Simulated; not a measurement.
# SnTl2As2Se6, r2SCAN: a self-consistent calculation at fixed positions

Program: an electronic-structure code (development build), plane waves with its own PAW datasets. The cell is a known structure type with other elements put in, at an estimated volume, with no exact symmetry. It was generated, and needn't be a real material.

## Input

Lengths are in Å, energies in eV and positions fractional. Keys for the starting density, mixing and convergence are left out.

```yaml
crystal:
  lattice:
    - [6.84599494, 0.0322327, -0.01754423]
    - [-3.39508329, 5.88592949, 0.01602116]
    - [-0.01881512, 0.00897695, 7.36850322]
  atoms:
    - { symbol: Sn, position: [0.00059, 0.024803, 0.972023] }
    - { symbol: Tl, position: [0.362772, 0.677066, 0.408842] }
    - { symbol: Tl, position: [0.678111, 0.327301, 0.606134] }
    - { symbol: As, position: [0.347381, 0.645171, 0.910973] }
    - { symbol: As, position: [0.619793, 0.297217, 0.059212] }
    - { symbol: Se, position: [0.248756, 0.363452, 0.784914] }
    - { symbol: Se, position: [0.668383, 0.85176, 0.748705] }
    - { symbol: Se, position: [0.114511, 0.793653, 0.75122] }
    - { symbol: Se, position: [0.790767, 0.65081, 0.168641] }
    - { symbol: Se, position: [0.299385, 0.123599, 0.233014] }
    - { symbol: Se, position: [0.89481, 0.209216, 0.2083] }
kpoints:
  mp_grid: { grid: [3, 3, 3], shift: [0.5, 0.5, 0.5] }
magnetization:
  spin_polarized: false
scf:
  occupations: { method: fermi_dirac }
  lower_state_search: "off"
hamiltonian:
  pseudopotentials: { kind: paw }
  xc: r2scan
basis:
  ecutwfc: 500
```

## Result

- Free energy: -71553.8972 eV per cell, -6504.8997 eV per atom (its zero depends on the PAW datasets)
- Energy extrapolated to zero smearing: -71553.8958 eV per cell
- Valence electrons: 166
- k-points at the start of the run: 14
- Spin: not polarised

Electrons near each atom are the smooth valence density's integral over a sphere (radii in Å: Sn 1.40, Tl 1.40, As 1.40, Se 1.40). The spheres may overlap, only waves up to 11 Å⁻¹ are summed, and the values aren't ionic charges.

| Atom | Electrons |
|---|---|
| Sn 1 | 12.46 |
| Tl 2 | 11.14 |
| Tl 3 | 11.13 |
| As 4 | 14.76 |
| As 5 | 14.21 |
| Se 6 | 15.77 |
| Se 7 | 15.21 |
| Se 8 | 15.01 |
| Se 9 | 15.18 |
| Se 10 | 15.12 |
| Se 11 | 15.09 |

Long-wave Fourier components of the smooth valence density, as its integral over the cell times exp(-iG·r), in electrons:

| h k l | d, Å | Re | Im |
|---|---|---|---|
| 0 0 1 | 7.368 | 34.2 | 7.41 |
| 1 0 0 | 5.946 | -2.75 | -2.58 |
| 0 1 0 | 5.902 | -1.56 | -1.54 |
| 1 -1 0 | 5.898 | 11.6 | 2.59 |
| 1 0 -1 | 4.635 | -7.02 | 5.97 |
| 1 0 1 | 4.620 | 24.6 | -0.71 |
| 1 -1 -1 | 4.617 | 33.9 | -2.95 |
| 0 1 1 | 4.612 | -21.4 | -10.2 |
| 0 1 -1 | 4.601 | 29.0 | -1.97 |
| 1 -1 1 | 4.592 | -3.21 | 0.05 |
| 0 0 2 | 3.684 | -37.1 | -8.79 |
| 1 1 0 | 3.425 | 21.4 | 0.99 |
| 2 -1 0 | 3.423 | 18.3 | -7.62 |
| 1 -2 0 | 3.397 | 20.4 | -4.47 |

This state isn't known to be the ground state.
